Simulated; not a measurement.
# O8Mo2Ru2, a composed functional: a self-consistent calculation at fixed positions

Program: an electronic-structure code (development build), plane waves with its own PAW datasets. The cell is disordered. It was generated, and needn't be a real material.

## Input

Lengths are in Å, energies in eV and positions fractional. Keys for the starting density, mixing and convergence are left out.

```yaml
crystal:
  lattice:
    - [4.382677, 0.452489, 0.25272]
    - [1.00376, 5.866769, -0.56509]
    - [-1.369434, -0.680618, 5.650359]
  atoms:
    - { symbol: O, position: [0.2279, 0.885461, 0.223266] }
    - { symbol: O, position: [0.232792, 0.630103, 0.909099] }
    - { symbol: O, position: [0.226942, 0.662052, 0.609852] }
    - { symbol: O, position: [0.924135, 0.165481, 0.894715] }
    - { symbol: O, position: [0.970237, 0.443, 0.750578] }
    - { symbol: O, position: [0.93601, 0.85496, 0.78483] }
    - { symbol: O, position: [0.635304, 0.602495, 0.586751] }
    - { symbol: O, position: [0.631868, 0.521139, 0.031837] }
    - { symbol: Mo, position: [0.784105, 0.821447, 0.356652] }
    - { symbol: Mo, position: [0.89653, 0.277666, 0.308541] }
    - { symbol: Ru, position: [0.476628, 0.275586, 0.638267] }
    - { symbol: Ru, position: [0.443459, 0.952391, 0.915807] }
kpoints:
  mp_grid: { grid: [4, 3, 3], shift: [0.0, 0.5, 0.0] }
magnetization:
  spin_polarized: false
scf:
  occupations: { method: cold, width: 0.0309 }
  lower_state_search: "off"
hamiltonian:
  pseudopotentials: { kind: paw }
  xc: { exchange: r2scan, correlation: pbe }
basis:
  ecutwfc: 500
```

## Result

- Free energy: -26228.3035 eV per cell, -2185.6920 eV per atom (its zero depends on the PAW datasets)
- Energy extrapolated to zero smearing: -26228.3035 eV per cell
- Valence electrons: 108
- k-points at the start of the run: 19
- Spin: not polarised

Electrons near each atom are the smooth valence density's integral over a sphere (radii in Å: O 0.95, Mo 1.40, Ru 1.40). The spheres may overlap, only waves up to 11 Å⁻¹ are summed, and the values aren't ionic charges.

| Atom | Electrons |
|---|---|
| O 1 | 5.50 |
| O 2 | 5.41 |
| O 3 | 5.52 |
| O 4 | 5.45 |
| O 5 | 5.42 |
| O 6 | 5.48 |
| O 7 | 5.50 |
| O 8 | 5.46 |
| Mo 9 | 12.07 |
| Mo 10 | 12.09 |
| Ru 11 | 14.73 |
| Ru 12 | 14.65 |

Long-wave Fourier components of the smooth valence density, as its integral over the cell times exp(-iG·r), in electrons:

| h k l | d, Å | Re | Im |
|---|---|---|---|
| 0 1 0 | 5.646 | 2.61 | 3.47 |
| 0 0 1 | 5.625 | -0.74 | 14.4 |
| 0 1 -1 | 4.472 | 7.27 | 10.9 |
| 1 0 0 | 4.221 | -4.04 | 7.50 |
| 1 1 0 | 3.821 | 3.00 | -3.80 |
| 1 1 -1 | 3.630 | 15.2 | -11.1 |
| 0 1 1 | 3.629 | 11.9 | -1.60 |
| 1 0 -1 | 3.616 | -12.3 | 2.83 |
| 1 0 1 | 3.179 | 7.99 | -16.8 |
| 1 -1 0 | 3.064 | -7.59 | -2.88 |
| 1 1 1 | 2.837 | -10.0 | -14.5 |
| 0 2 0 | 2.823 | -8.44 | 10.1 |
| 0 0 2 | 2.812 | -6.32 | 9.44 |
| 0 2 -1 | 2.761 | 11.5 | -6.59 |

This state isn't known to be the ground state.
